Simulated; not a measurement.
# PtSn5, r2SCAN: a self-consistent calculation at fixed positions

Program: an electronic-structure code (development build), plane waves with its own PAW datasets. The system is an isolated atom, molecule or cluster in a periodic box.

## Input

Lengths are in Å, energies in eV and positions fractional. Keys for the starting density, mixing and convergence are left out.

```yaml
crystal:
  lattice:
    - [12.046429, 0.0, 0.0]
    - [0.0, 12.046429, 0.0]
    - [0.0, 0.0, 12.046429]
  atoms:
    - { symbol: Pt, position: [0.5, 0.5, 0.5] }
    - { symbol: Sn, position: [0.62677548, 0.37322452, 0.37322452] }
    - { symbol: Sn, position: [0.37322452, 0.62677548, 0.62677548] }
    - { symbol: Sn, position: [0.37322452, 0.37322452, 0.62677548] }
    - { symbol: Sn, position: [0.37322452, 0.62677548, 0.37322452] }
    - { symbol: Sn, position: [0.62677548, 0.62677548, 0.37322452] }
kpoints:
  mp_grid: { grid: [1, 1, 1], shift: [0.0, 0.0, 0.0] }
magnetization:
  spin_polarized: false
scf:
  occupations: { method: cold, width: 0.1714 }
  lower_state_search: "off"
hamiltonian:
  pseudopotentials: { kind: paw }
  xc: r2scan
basis:
  ecutwfc: 500
```

## Result

- Free energy: -42723.4256 eV per cell, -7120.5709 eV per atom (its zero depends on the PAW datasets)
- Energy extrapolated to zero smearing: -42723.4382 eV per cell
- Valence electrons: 88
- k-points at the start of the run: 1
- Spin: not polarised

Electrons near each atom are the smooth valence density's integral over a sphere (radii in Å: Pt 1.40, Sn 1.40). The spheres may overlap, only waves up to 11 Å⁻¹ are summed, and the values aren't ionic charges.

| Atom | Electrons |
|---|---|
| Pt 1 | 17.12 |
| Sn 2 | 12.06 |
| Sn 3 | 12.14 |
| Sn 4 | 12.06 |
| Sn 5 | 12.14 |
| Sn 6 | 12.14 |

Long-wave Fourier components of the smooth valence density, as its integral over the cell times exp(-iG·r), in electrons:

| h k l | d, Å | Re | Im |
|---|---|---|---|
| 0 0 1 | 12.046 | -64.3 | -9.58 |
| 0 1 0 | 12.046 | -64.3 | 9.74 |
| 1 0 0 | 12.046 | -64.3 | -9.58 |
| 0 1 1 | 8.518 | 55.0 | -0.09 |
| 0 1 -1 | 8.518 | 41.7 | -12.9 |
| 1 0 1 | 8.518 | 67.9 | 12.8 |
| 1 0 -1 | 8.518 | 28.6 | 0.00 |
| 1 1 0 | 8.518 | 55.0 | -0.09 |
| 1 -1 0 | 8.518 | 41.7 | 12.9 |
| 1 1 1 | 6.955 | -59.5 | -8.73 |
| 1 1 -1 | 6.955 | -24.3 | 8.86 |
| 1 -1 1 | 6.955 | -41.8 | -8.45 |
| 1 -1 -1 | 6.955 | -24.3 | -8.86 |
| 0 0 2 | 6.023 | 14.4 | 11.9 |

This state isn't known to be the ground state.
